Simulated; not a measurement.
# Ta2W2O8, a composed functional: a self-consistent calculation at fixed positions

Program: an electronic-structure code (development build), plane waves with its own PAW datasets. The cell is a known structure type with other elements put in, at an estimated volume. It was generated, and needn't be a real material.

## Input

Lengths are in Å, energies in eV and positions fractional. Keys for the starting density, mixing and convergence are left out.

```yaml
crystal:
  lattice:
    - [4.88049759, 0.0, 0.0]
    - [0.0, 5.82052369, 0.0]
    - [-0.10039923, 0.0, 5.04521112]
  atoms:
    - { symbol: Ta, position: [0.5, 0.6856, 0.25] }
    - { symbol: Ta, position: [0.5, 0.3144, 0.75] }
    - { symbol: W, position: [0.0, 0.18, 0.25] }
    - { symbol: W, position: [0.0, 0.82, 0.75] }
    - { symbol: O, position: [0.211, 0.102, 0.943] }
    - { symbol: O, position: [0.789, 0.102, 0.557] }
    - { symbol: O, position: [0.789, 0.898, 0.057] }
    - { symbol: O, position: [0.211, 0.898, 0.443] }
    - { symbol: O, position: [0.25, 0.374, 0.393] }
    - { symbol: O, position: [0.75, 0.374, 0.107] }
    - { symbol: O, position: [0.75, 0.626, 0.607] }
    - { symbol: O, position: [0.25, 0.626, 0.893] }
kpoints:
  mp_grid: { grid: [4, 3, 4], shift: [0.5, 0.0, 0.5] }
magnetization:
  spin_polarized: false
scf:
  occupations: { method: fermi_dirac }
  lower_state_search: "off"
hamiltonian:
  pseudopotentials: { kind: paw }
  xc: { exchange: slater, correlation: pbe }
basis:
  ecutwfc: 420
```

## Result

- Free energy: -43664.4427 eV per cell, -3638.7036 eV per atom (its zero depends on the PAW datasets)
- Energy extrapolated to zero smearing: -43664.2956 eV per cell
- Valence electrons: 102
- k-points at the start of the run: 16
- Spin: not polarised

Electrons near each atom are the smooth valence density's integral over a sphere (radii in Å: Ta 1.40, W 1.40, O 0.95). The spheres may overlap, only waves up to 11 Å⁻¹ are summed, and the values aren't ionic charges.

| Atom | Electrons |
|---|---|
| Ta 1 | 11.14 |
| Ta 2 | 11.14 |
| W 3 | 13.70 |
| W 4 | 13.70 |
| O 5 | 5.72 |
| O 6 | 5.72 |
| O 7 | 5.72 |
| O 8 | 5.72 |
| O 9 | 5.75 |
| O 10 | 5.75 |
| O 11 | 5.75 |
| O 12 | 5.75 |

Long-wave Fourier components of the smooth valence density, as its integral over the cell times exp(-iG·r), in electrons:

| h k l | d, Å | Re | Im |
|---|---|---|---|
| 0 1 0 | 5.821 | 3.65 | 0.00 |
| 1 0 0 | 4.880 | 7.05 | 0.00 |
| 0 1 1 | 3.812 | -5.93 | 0.00 |
| 0 1 -1 | 3.812 | 5.93 | 0.00 |
| 1 1 0 | 3.739 | 17.7 | 0.00 |
| 1 -1 0 | 3.739 | 17.7 | 0.00 |
| 1 1 -1 | 3.026 | 24.5 | 0.00 |
| 1 -1 -1 | 3.026 | -24.5 | 0.00 |
| 1 1 1 | 2.982 | -23.6 | 0.00 |
| 1 -1 1 | 2.982 | 23.6 | 0.00 |
| 0 2 0 | 2.910 | -12.9 | 0.00 |
| 0 0 2 | 2.523 | -6.91 | 0.00 |
| 0 2 1 | 2.521 | -1.72 | 0.00 |
| 0 2 -1 | 2.521 | 1.72 | 0.00 |

This state isn't known to be the ground state.
